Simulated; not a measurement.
# Tb2As2, r2SCAN +U: a self-consistent calculation at fixed positions

Program: an electronic-structure code (development build), plane waves with its own PAW datasets. The cell is a known structure type with other elements put in, at an estimated volume. It was generated, and needn't be a real material.

## Input

Lengths are in Å, energies in eV and positions fractional. Keys for the starting density, mixing and convergence are left out.

```yaml
crystal:
  lattice:
    - [5.91332887, 2.95666444, 2.95666444]
    - [2.95666444, 5.91332887, 2.95666444]
    - [2.95666444, 2.95666444, 5.91332887]
  atoms:
    - { symbol: Tb, position: [0.0, 0.0, 0.0], spin: 6.0 }
    - { symbol: Tb, position: [0.5, 0.5, 0.5], spin: -6.0 }
    - { symbol: As, position: [0.25, 0.25, 0.25] }
    - { symbol: As, position: [0.75, 0.75, 0.75] }
kpoints:
  mp_grid: { grid: [5, 5, 5], shift: [0.5, 0.5, 0.5] }
magnetization:
  spin_polarized: true
scf:
  occupations: { method: fermi_dirac, width: 0.0966 }
hamiltonian:
  pseudopotentials: { kind: paw }
  xc: r2scan
  hubbard:
    projectors: all-electron-ortho-atomic
    sites: [{ species: Tb, l: f, u_eff: 3.28 }]
basis:
  ecutwfc: 500
```

## Result

- Free energy: -29649.8233 eV per cell, -7412.4558 eV per atom (its zero depends on the PAW datasets)
- Energy extrapolated to zero smearing: -29649.8151 eV per cell
- Valence electrons: 68
- k-points at the start of the run: 19
- Spin: collinear
- Total spin moment of the cell: about 0.0 μB

Electrons near each atom are the smooth valence density's integral over a sphere (radii in Å: Tb 1.40, As 1.40). The spheres may overlap, only waves up to 11 Å⁻¹ are summed, and the values aren't ionic charges. The spin moments are the program's own, from other spheres that don't overlap.

| Atom | Electrons | Spin moment, μB |
|---|---|---|
| Tb 1 | 16.60 | 6.05 |
| Tb 2 | 16.60 | -6.05 |
| As 3 | 14.28 | 0.00 |
| As 4 | 14.28 | 0.00 |

Long-wave Fourier components of the smooth valence density, as its integral over the cell times exp(-iG·r), in electrons:

| h k l | d, Å | Re | Im |
|---|---|---|---|
| 2 2 2 | 3.414 | 3.08 | 0.00 |
| 0 1 1 | 3.414 | 3.07 | 0.00 |
| 1 0 1 | 3.414 | 3.07 | 0.00 |
| 1 1 0 | 3.414 | 3.07 | 0.00 |
| 1 1 2 | 2.957 | 42.7 | 0.00 |
| 1 2 1 | 2.957 | 42.7 | 0.00 |
| 2 1 1 | 2.957 | 42.7 | 0.00 |
| 2 3 3 | 2.091 | 31.0 | 0.00 |
| 3 2 3 | 2.091 | 31.0 | 0.00 |
| 3 3 2 | 2.091 | 31.0 | 0.00 |
| 0 1 -1 | 2.091 | 31.0 | 0.00 |
| 1 -1 0 | 2.091 | 31.0 | 0.00 |
| 1 0 -1 | 2.091 | 31.0 | 0.00 |
| 3 3 4 | 1.783 | 0.42 | 0.00 |

This state isn't known to be the ground state. An open f shell has many self-consistent states, and a run often ends in a higher one.
